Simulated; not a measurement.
# B4, PBE: a self-consistent calculation at fixed positions

Program: an electronic-structure code (development build), plane waves with its own PAW datasets. The cell is a known structure type with other elements put in, then strained and with its atoms displaced. It was generated, and needn't be a real material.

## Input

Lengths are in Å, energies in eV and positions fractional. Keys for the starting density, mixing and convergence are left out.

```yaml
crystal:
  lattice:
    - [-1.569549, -0.020423, 2.791803]
    - [-0.04177, -3.165419, -0.000513]
    - [1.677377, 0.021291, 2.855426]
  atoms:
    - { symbol: B, position: [0.155321, 0.905889, 0.150069] }
    - { symbol: B, position: [0.660747, 0.571815, 0.65046] }
    - { symbol: B, position: [0.856789, 0.074487, 0.845648] }
    - { symbol: B, position: [0.338772, 0.428533, 0.351161] }
kpoints:
  mp_grid: { grid: [6, 6, 6], shift: [0.5, 0.5, 0.5] }
magnetization:
  spin_polarized: false
scf:
  occupations: { method: fermi_dirac }
  lower_state_search: "off"
hamiltonian:
  pseudopotentials: { kind: paw }
  xc: pbe
basis:
  ecutwfc: 420
```

## Result

- Free energy: -621.8538 eV per cell, -155.4634 eV per atom (its zero depends on the PAW datasets)
- Energy extrapolated to zero smearing: -621.8489 eV per cell
- Valence electrons: 12
- k-points at the start of the run: 108
- Spin: not polarised

Electrons near each atom are the smooth valence density's integral over a sphere (radii in Å: B 1.15). The spheres may overlap, only waves up to 11 Å⁻¹ are summed, and the values aren't ionic charges.

| Atom | Electrons |
|---|---|
| B 1 | 3.13 |
| B 2 | 3.14 |
| B 3 | 3.09 |
| B 4 | 3.13 |

Long-wave Fourier components of the smooth valence density, as its integral over the cell times exp(-iG·r), in electrons:

| h k l | d, Å | Re | Im |
|---|---|---|---|
| 0 1 0 | 3.165 | -0.12 | 0.17 |
| 0 0 1 | 2.861 | -0.02 | 0.02 |
| 1 0 1 | 2.822 | -1.52 | 0.01 |
| 1 0 0 | 2.767 | 0.14 | -0.06 |
| 0 1 -1 | 2.147 | 1.36 | 0.02 |
| 1 1 1 | 2.107 | 1.15 | -0.01 |
| 1 1 0 | 2.107 | 1.32 | 0.03 |
| 1 -1 1 | 2.106 | -0.96 | 0.08 |
| 0 1 1 | 2.099 | 1.42 | 0.10 |
| 1 -1 0 | 2.060 | 1.12 | 0.00 |
| 1 0 -1 | 1.622 | 0.64 | -0.01 |
| 0 2 0 | 1.582 | 0.33 | 0.02 |
| 1 -1 2 | 1.475 | 0.04 | -0.01 |
| 1 1 2 | 1.459 | 0.04 | -0.01 |

This state isn't known to be the ground state.
